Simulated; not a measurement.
# YBr6Ba2V, a composed functional: a self-consistent calculation at fixed positions

Program: an electronic-structure code (development build), plane waves with its own PAW datasets. The cell is a known structure type with other elements put in, then strained and with its atoms displaced. It was generated, and needn't be a real material.

## Input

Lengths are in Å, energies in eV and positions fractional. Keys for the starting density, mixing and convergence are left out.

```yaml
crystal:
  lattice:
    - [-0.021482, 5.15562, 5.11071]
    - [5.132978, 0.002994, 5.086234]
    - [5.157895, 5.156061, -0.021923]
  atoms:
    - { symbol: "Y", position: [0.964894, 0.024929, 0.031368] }
    - { symbol: Br, position: [0.717476, 0.25579, 0.276996] }
    - { symbol: Br, position: [0.236728, 0.728281, 0.327101] }
    - { symbol: Br, position: [0.295015, 0.762956, 0.741201] }
    - { symbol: Br, position: [0.778333, 0.261856, 0.742457] }
    - { symbol: Br, position: [0.273991, 0.276903, 0.713335] }
    - { symbol: Br, position: [0.720244, 0.698857, 0.255443] }
    - { symbol: Ba, position: [0.257005, 0.226648, 0.256155] }
    - { symbol: Ba, position: [0.743228, 0.745477, 0.759939] }
    - { symbol: V, position: [0.490689, 0.500333, 0.488029] }
kpoints:
  mp_grid: { grid: [3, 3, 3], shift: [0.0, 0.0, 0.5] }
magnetization:
  spin_polarized: false
scf:
  occupations: { method: fermi_dirac, width: 0.1085 }
  lower_state_search: "off"
hamiltonian:
  pseudopotentials: { kind: paw }
  xc: { exchange: { pbe: 0.71, rpw86: 0.29 }, correlation: pbe }
basis:
  ecutwfc: 420
```

## Result

- Free energy: -35478.3434 eV per cell, -3547.8343 eV per atom (its zero depends on the PAW datasets)
- Energy extrapolated to zero smearing: -35478.2283 eV per cell
- Valence electrons: 86
- k-points at the start of the run: 14
- Spin: not polarised

Electrons near each atom are the smooth valence density's integral over a sphere (radii in Å: Y 1.40, Br 1.40, Ba 1.40, V 1.40). The spheres may overlap, only waves up to 11 Å⁻¹ are summed, and the values aren't ionic charges.

| Atom | Electrons |
|---|---|
| Y 1 | 9.17 |
| Br 2 | 6.37 |
| Br 3 | 6.38 |
| Br 4 | 6.17 |
| Br 5 | 6.25 |
| Br 6 | 6.32 |
| Br 7 | 6.35 |
| Ba 8 | 7.33 |
| Ba 9 | 7.34 |
| V 10 | 13.10 |

Long-wave Fourier components of the smooth valence density, as its integral over the cell times exp(-iG·r), in electrons:

| h k l | d, Å | Re | Im |
|---|---|---|---|
| 0 0 1 | 5.953 | -8.27 | -2.05 |
| 1 0 0 | 5.953 | -6.63 | 1.24 |
| 1 1 1 | 5.919 | -4.75 | -3.52 |
| 0 1 0 | 5.915 | -5.57 | -1.51 |
| 0 1 1 | 5.156 | 15.7 | -1.49 |
| 1 0 1 | 5.154 | 16.8 | 5.29 |
| 1 1 0 | 5.109 | 16.8 | -2.07 |
| 1 1 2 | 3.647 | 17.7 | 6.87 |
| 1 0 -1 | 3.646 | 17.0 | 4.61 |
| 1 -1 0 | 3.644 | 17.0 | 2.20 |
| 2 1 1 | 3.630 | 17.6 | 2.06 |
| 0 1 -1 | 3.628 | 18.4 | -0.89 |
| 1 2 1 | 3.613 | 18.2 | -1.16 |
| 0 1 2 | 3.115 | -5.79 | -3.50 |

This state isn't known to be the ground state.
